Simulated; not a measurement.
# Be8Fe4, PBE: a self-consistent calculation at fixed positions

Program: an electronic-structure code (development build), plane waves with its own PAW datasets. The cell is strained, with displaced atoms. It was generated, and needn't be a real material.

## Input

Lengths are in Å, energies in eV and positions fractional. Keys for the starting density, mixing and convergence are left out.

```yaml
crystal:
  lattice:
    - [4.317755, -0.026714, 0.024749]
    - [-2.182012, 3.78263, -0.001517]
    - [0.040268, 0.020399, 7.055993]
  atoms:
    - { symbol: Be, position: [0.836862, 0.664807, 0.26102] }
    - { symbol: Be, position: [0.154731, 0.797234, 0.764926] }
    - { symbol: Be, position: [0.317237, 0.142326, 0.241851] }
    - { symbol: Be, position: [0.161227, 0.34592, 0.757682] }
    - { symbol: Be, position: [0.860233, 0.18546, 0.241349] }
    - { symbol: Be, position: [0.674439, 0.825605, 0.753442] }
    - { symbol: Be, position: [0.009314, 0.019069, 0.998147] }
    - { symbol: Be, position: [0.978431, 0.979916, 0.482034] }
    - { symbol: Fe, position: [0.332204, 0.65919, 0.070388] }
    - { symbol: Fe, position: [0.672559, 0.360423, 0.538263] }
    - { symbol: Fe, position: [0.3671, 0.672714, 0.447292] }
    - { symbol: Fe, position: [0.671378, 0.318274, 0.936828] }
kpoints:
  mp_grid: { grid: [5, 5, 3], shift: [0.5, 0.0, 0.5] }
magnetization:
  spin_polarized: false
scf:
  occupations: { method: fermi_dirac }
  lower_state_search: "off"
hamiltonian:
  pseudopotentials: { kind: paw }
  xc: pbe
basis:
  ecutwfc: 420
```

## Result

- Free energy: -18664.5780 eV per cell, -1555.3815 eV per atom (its zero depends on the PAW datasets)
- Energy extrapolated to zero smearing: -18664.3262 eV per cell
- Valence electrons: 80
- k-points at the start of the run: 38
- Spin: not polarised

Electrons near each atom are the smooth valence density's integral over a sphere (radii in Å: Be 1.31, Fe 1.40). The spheres may overlap, only waves up to 11 Å⁻¹ are summed, and the values aren't ionic charges.

| Atom | Electrons |
|---|---|
| Be 1 | 2.46 |
| Be 2 | 2.29 |
| Be 3 | 2.41 |
| Be 4 | 2.32 |
| Be 5 | 2.42 |
| Be 6 | 2.31 |
| Be 7 | 2.39 |
| Be 8 | 2.38 |
| Fe 9 | 15.77 |
| Fe 10 | 15.76 |
| Fe 11 | 15.80 |
| Fe 12 | 15.74 |

Long-wave Fourier components of the smooth valence density, as its integral over the cell times exp(-iG·r), in electrons:

| h k l | d, Å | Re | Im |
|---|---|---|---|
| 0 0 1 | 7.056 | -1.00 | -2.10 |
| 0 1 0 | 3.769 | -23.8 | 0.81 |
| 1 -1 0 | 3.767 | -20.1 | 1.46 |
| 1 0 0 | 3.727 | -23.6 | 1.99 |
| 0 0 2 | 3.528 | 33.9 | 1.65 |
| 0 1 1 | 3.333 | 15.3 | -1.87 |
| 1 -1 1 | 3.333 | 9.70 | 0.64 |
| 0 1 -1 | 3.316 | -10.4 | -2.81 |
| 1 -1 -1 | 3.313 | -16.7 | 1.37 |
| 1 0 1 | 3.313 | -10.3 | -0.48 |
| 1 0 -1 | 3.278 | 15.4 | -3.33 |
| 1 -1 2 | 2.584 | -10.7 | -1.77 |
| 0 1 2 | 2.583 | -11.8 | 0.43 |
| 1 0 2 | 2.579 | -20.9 | 1.45 |

This state isn't known to be the ground state.
